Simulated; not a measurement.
# Tm4Pb8, PBE: a self-consistent calculation at fixed positions

Program: an electronic-structure code (development build), plane waves with its own PAW datasets. The cell is a known structure type with other elements put in, at an estimated volume. It was generated, and needn't be a real material.

## Input

Lengths are in Å, energies in eV and positions fractional. Keys for the starting density, mixing and convergence are left out.

```yaml
crystal:
  lattice:
    - [0.0, 9.11251302, 9.11251302]
    - [4.55625651, 0.0, 4.55625651]
    - [4.55625651, 4.55625651, 0.0]
  atoms:
    - { symbol: Tm, position: [0.0, 0.0, 0.0], spin: 2.0 }
    - { symbol: Tm, position: [0.5, 0.0, 0.0], spin: -2.0 }
    - { symbol: Tm, position: [0.125, 0.25, 0.25], spin: 2.0 }
    - { symbol: Tm, position: [0.625, 0.25, 0.25], spin: -2.0 }
    - { symbol: Pb, position: [0.3125, 0.625, 0.625] }
    - { symbol: Pb, position: [0.8125, 0.625, 0.625] }
    - { symbol: Pb, position: [0.0625, 0.625, 0.625] }
    - { symbol: Pb, position: [0.5625, 0.625, 0.625] }
    - { symbol: Pb, position: [0.3125, 0.625, 0.125] }
    - { symbol: Pb, position: [0.8125, 0.625, 0.125] }
    - { symbol: Pb, position: [0.3125, 0.125, 0.625] }
    - { symbol: Pb, position: [0.8125, 0.125, 0.625] }
kpoints:
  mp_grid: { grid: [2, 4, 4], shift: [0.5, 0.0, 0.0] }
magnetization:
  spin_polarized: true
scf:
  occupations: { method: fermi_dirac, width: 0.0151 }
hamiltonian:
  pseudopotentials: { kind: paw }
  xc: pbe
basis:
  ecutwfc: 420
```

## Result

- Free energy: -146899.6096 eV per cell, -12241.6341 eV per atom (its zero depends on the PAW datasets)
- Energy extrapolated to zero smearing: -146899.6024 eV per cell
- Valence electrons: 204
- k-points at the start of the run: 16 (the crystal's symmetry wasn't imposed)
- Spin: collinear

Electrons near each atom are the smooth valence density's integral over a sphere (radii in Å: Tm 1.40, Pb 1.40). The spheres may overlap, only waves up to 11 Å⁻¹ are summed, and the values aren't ionic charges. The spin moments are the program's own, from other spheres that don't overlap.

| Atom | Electrons | Spin moment, μB |
|---|---|---|
| Tm 1 | 20.73 | 1.17 |
| Tm 2 | 20.73 | -1.17 |
| Tm 3 | 20.73 | 1.17 |
| Tm 4 | 20.73 | -1.17 |
| Pb 5 | 12.10 | 0.00 |
| Pb 6 | 12.10 | 0.00 |
| Pb 7 | 12.10 | 0.00 |
| Pb 8 | 12.10 | 0.00 |
| Pb 9 | 12.10 | 0.00 |
| Pb 10 | 12.10 | 0.00 |
| Pb 11 | 12.10 | 0.00 |
| Pb 12 | 12.10 | 0.00 |

Long-wave Fourier components of the smooth valence density, as its integral over the cell times exp(-iG·r), in electrons:

| h k l | d, Å | Re | Im |
|---|---|---|---|
| 2 1 1 | 5.261 | 7.95 | 7.95 |
| 0 0 1 | 5.261 | 7.94 | -7.94 |
| 0 1 0 | 5.261 | 7.94 | -7.94 |
| 2 0 0 | 5.261 | 7.91 | -7.91 |
| 0 1 1 | 4.556 | 0.00 | -0.05 |
| 2 0 1 | 4.556 | 0.00 | 0.05 |
| 2 1 0 | 4.556 | 0.00 | 0.05 |
| 2 1 2 | 3.222 | 65.3 | 0.00 |
| 2 -1 0 | 3.222 | 65.3 | 0.00 |
| 0 1 -1 | 3.222 | 65.3 | 0.00 |
| 2 0 -1 | 3.222 | 65.3 | 0.00 |
| 2 2 1 | 3.222 | 65.3 | 0.00 |
| 4 1 1 | 3.222 | 65.3 | 0.00 |
| 2 -1 1 | 2.748 | 49.2 | -49.2 |

This state isn't known to be the ground state. An open f shell has many self-consistent states, and a run often ends in a higher one.
